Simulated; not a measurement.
# CrCo, PBE with spin-orbit coupling: a self-consistent calculation at fixed positions

Program: an electronic-structure code (development build), plane waves with its own PAW datasets. The cell is a known structure type with other elements put in, at an estimated volume. It was generated, and needn't be a real material.

## Input

Lengths are in Å, energies in eV and positions fractional. Keys for the starting density, mixing and convergence are left out.

```yaml
crystal:
  lattice:
    - [2.6077097, 0.0, 0.0]
    - [-1.30385485, 2.25834285, 0.0]
    - [0.0, 0.0, 4.22448972]
  atoms:
    - { symbol: Cr, position: [0.333333333, 0.666666667, 0.25], spin: 2.42, spin_axis: [0.0, 0.0, 1.0] }
    - { symbol: Co, position: [0.666666667, 0.333333333, 0.75], spin: 2.42, spin_axis: [0.86603, 0.0, -0.5] }
kpoints:
  mp_grid: { grid: [8, 8, 4], shift: [0.0, 0.0, 0.5] }
magnetization:
  noncollinear: true
  spin_orbit: true
scf:
  occupations: { method: fermi_dirac }
hamiltonian:
  pseudopotentials: { kind: paw_fr }
  xc: pbe
basis:
  ecutwfc: 420
```

## Result

The moments were held by a constraint that the input above leaves out: spin_locking {"lock_directions": true}.

- Free energy: -8503.8364 eV per cell, -4251.9182 eV per atom (its zero depends on the PAW datasets)
- Energy extrapolated to zero smearing: -8503.7915 eV per cell
- Valence electrons: 31
- k-points at the start of the run: 144
- Spin: spinor wavefunctions
- Total spin moment of the cell: about (0.5, 0.0, -0.2) μB

Electrons near each atom are the smooth valence density's integral over a sphere (radii in Å: Cr 1.40, Co 1.39). The spheres may overlap, only waves up to 11 Å⁻¹ are summed, and the values aren't ionic charges. The spin moments are the program's own, under a smooth weight round each atom that overlaps its neighbours', so an atom can show some of a neighbour's spin and they needn't add up to the total.

| Atom | Electrons | Spin moment (x, y, z), μB |
|---|---|---|
| Cr 1 | 13.65 | 0.00, 0.00, 0.08 |
| Co 2 | 16.84 | 0.51, 0.00, -0.29 |

Long-wave Fourier components of the smooth valence density, as its integral over the cell times exp(-iG·r), in electrons:

| h k l | d, Å | Re | Im |
|---|---|---|---|
| 0 0 1 | 4.224 | 0.00 | 3.20 |
| 0 1 0 | 2.258 | -8.94 | -2.70 |
| 1 0 0 | 2.258 | -8.94 | 2.70 |
| 1 -1 0 | 2.258 | -8.94 | -2.70 |
| 0 0 2 | 2.112 | -16.9 | 0.00 |
| 0 1 1 | 1.992 | 13.8 | -1.49 |
| 0 1 -1 | 1.992 | -13.8 | 1.49 |
| 1 0 1 | 1.992 | -13.8 | -1.49 |
| 1 0 -1 | 1.992 | 13.8 | 1.49 |
| 1 -1 1 | 1.992 | 13.8 | -1.49 |
| 1 -1 -1 | 1.992 | -13.8 | 1.49 |
| 0 1 2 | 1.543 | 6.00 | 2.27 |
| 0 1 -2 | 1.543 | 6.00 | 2.27 |
| 1 0 2 | 1.543 | 6.00 | -2.27 |
